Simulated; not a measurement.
# Pb2W2O8, r2SCAN: a self-consistent calculation at fixed positions

Program: an electronic-structure code (development build), plane waves with its own PAW datasets. The cell matches entry 9015950 of the Crystallography Open Database, at 0.999 times its volume per atom.

## Input

Lengths are in Å, energies in eV and positions fractional. Keys for the starting density, mixing and convergence are left out.

```yaml
crystal:
  lattice:
    - [0.0, 5.454118, 0.0]
    - [5.454118, 0.0, 0.0]
    - [2.727059, 2.727059, -6.007927]
  atoms:
    - { symbol: Pb, position: [0.875, 0.625, 0.75] }
    - { symbol: Pb, position: [0.125, 0.375, 0.25] }
    - { symbol: W, position: [0.375, 0.125, 0.75] }
    - { symbol: W, position: [0.625, 0.875, 0.25] }
    - { symbol: O, position: [0.157, 0.2817, 0.9142] }
    - { symbol: O, position: [0.7817, 0.9288, 0.4142] }
    - { symbol: O, position: [0.4288, 0.8041, 0.9142] }
    - { symbol: O, position: [0.3041, 0.657, 0.4142] }
    - { symbol: O, position: [0.843, 0.7183, 0.0858] }
    - { symbol: O, position: [0.2183, 0.0712, 0.5858] }
    - { symbol: O, position: [0.5712, 0.1959, 0.0858] }
    - { symbol: O, position: [0.6959, 0.343, 0.5858] }
kpoints:
  mp_grid: { grid: [4, 4, 3], shift: [0.5, 0.5, 0.0] }
magnetization:
  spin_polarized: false
scf:
  occupations: { method: fermi_dirac, width: 0.0189 }
  lower_state_search: "off"
hamiltonian:
  pseudopotentials: { kind: paw }
  xc: r2scan
basis:
  ecutwfc: 500
```

## Result

- Free energy: -49189.1493 eV per cell, -4099.0958 eV per atom (its zero depends on the PAW datasets)
- Energy extrapolated to zero smearing: -49189.1493 eV per cell
- Valence electrons: 104
- k-points at the start of the run: 24
- Spin: not polarised

Electrons near each atom are the smooth valence density's integral over a sphere (radii in Å: Pb 1.40, W 1.40, O 0.95). The spheres may overlap, only waves up to 11 Å⁻¹ are summed, and the values aren't ionic charges.

| Atom | Electrons |
|---|---|
| Pb 1 | 11.75 |
| Pb 2 | 11.75 |
| W 3 | 13.88 |
| W 4 | 13.88 |
| O 5 | 5.77 |
| O 6 | 5.77 |
| O 7 | 5.77 |
| O 8 | 5.77 |
| O 9 | 5.77 |
| O 10 | 5.77 |
| O 11 | 5.77 |
| O 12 | 5.77 |

Long-wave Fourier components of the smooth valence density, as its integral over the cell times exp(-iG·r), in electrons:

| h k l | d, Å | Re | Im |
|---|---|---|---|
| 0 1 0 | 4.966 | 5.07 | 0.00 |
| 0 1 1 | 4.966 | 5.07 | 0.00 |
| 1 0 0 | 4.966 | -5.07 | 0.00 |
| 1 0 1 | 4.966 | 5.07 | 0.00 |
| 1 1 0 | 3.245 | -32.3 | 0.00 |
| 1 1 2 | 3.245 | 32.3 | 0.00 |
| 1 -1 1 | 3.245 | 32.3 | 0.00 |
| 1 -1 -1 | 3.245 | -32.3 | 0.00 |
| 0 1 2 | 3.228 | -7.61 | 0.00 |
| 0 1 -1 | 3.228 | -7.61 | 0.00 |
| 1 0 2 | 3.228 | 7.61 | 0.00 |
| 1 0 -1 | 3.228 | -7.61 | 0.00 |
| 0 0 2 | 3.004 | -12.2 | 0.00 |
| 0 2 1 | 2.727 | 7.39 | 0.00 |

This state isn't known to be the ground state.
